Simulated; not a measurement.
# K4SBr2, Hartree-Fock: a self-consistent calculation at fixed positions

Program: an electronic-structure code (development build), plane waves with its own PAW datasets. The cell is a known structure type with other elements put in, then strained and with its atoms displaced. It was generated, and needn't be a real material.

## Input

Lengths are in Å, energies in eV and positions fractional. Keys for the starting density, mixing and convergence are left out.

```yaml
crystal:
  lattice:
    - [-0.002914, 5.200376, 0.018564]
    - [5.053744, -0.002914, -0.011963]
    - [2.544628, 2.568915, -8.25017]
  atoms:
    - { symbol: K, position: [0.469136, 0.993513, 0.005328] }
    - { symbol: K, position: [0.942833, 0.480354, 0.994543] }
    - { symbol: K, position: [0.157654, 0.177913, 0.681512] }
    - { symbol: K, position: [0.883953, 0.854365, 0.307333] }
    - { symbol: S, position: [0.996182, 0.005025, 0.992916] }
    - { symbol: Br, position: [0.337609, 0.331291, 0.306504] }
    - { symbol: Br, position: [0.633576, 0.650686, 0.676629] }
kpoints:
  mp_grid: { grid: [2, 2, 1], shift: [0, 0, 0] }
magnetization:
  spin_polarized: false
scf:
  occupations: { method: fermi_dirac, width: 0.1446 }
hamiltonian:
  pseudopotentials: { kind: paw }
  xc: hf
basis:
  ecutwfc: 420
```

## Result

The hybrid ran on the mesh above. Its free energy and density were then corrected to a 4×4×2 mesh, by adding the change that a PBE run showed between the two meshes.

- Free energy: -12470.6903 eV per cell, -1781.5272 eV per atom (its zero depends on the PAW datasets)
- Valence electrons: 56
- k-points at the start of the run: 4
- Spin: not polarised

Electrons near each atom are the smooth valence density's integral over a sphere (radii in Å: K 1.40, S 1.32, Br 1.40). The spheres may overlap, only waves up to 11 Å⁻¹ are summed, and the values aren't ionic charges.

| Atom | Electrons |
|---|---|
| K 1 | 8.02 |
| K 2 | 8.06 |
| K 3 | 7.92 |
| K 4 | 7.91 |
| S 5 | 5.80 |
| Br 6 | 6.15 |
| Br 7 | 6.14 |

Long-wave Fourier components of the smooth valence density, as its integral over the cell times exp(-iG·r), in electrons:

| h k l | d, Å | Re | Im |
|---|---|---|---|
| 0 0 1 | 8.253 | 10.6 | -0.21 |
| 1 0 0 | 4.970 | 7.35 | -0.51 |
| 1 0 1 | 4.950 | 5.51 | 0.56 |
| 0 1 1 | 4.839 | 7.19 | -2.11 |
| 0 1 0 | 4.826 | 6.58 | -1.75 |
| 0 0 2 | 4.127 | 2.01 | -0.90 |
| 1 0 -1 | 3.793 | 0.68 | 2.71 |
| 1 0 2 | 3.766 | -0.41 | 4.54 |
| 0 1 2 | 3.731 | 0.35 | 0.61 |
| 0 1 -1 | 3.713 | 0.31 | 1.27 |
| 1 -1 0 | 3.626 | 11.8 | -2.13 |
| 1 1 1 | 3.622 | 12.1 | -4.62 |
| 1 -1 -1 | 3.330 | -12.4 | -1.88 |
| 1 1 0 | 3.319 | -12.6 | -3.43 |

This state isn't known to be the ground state.
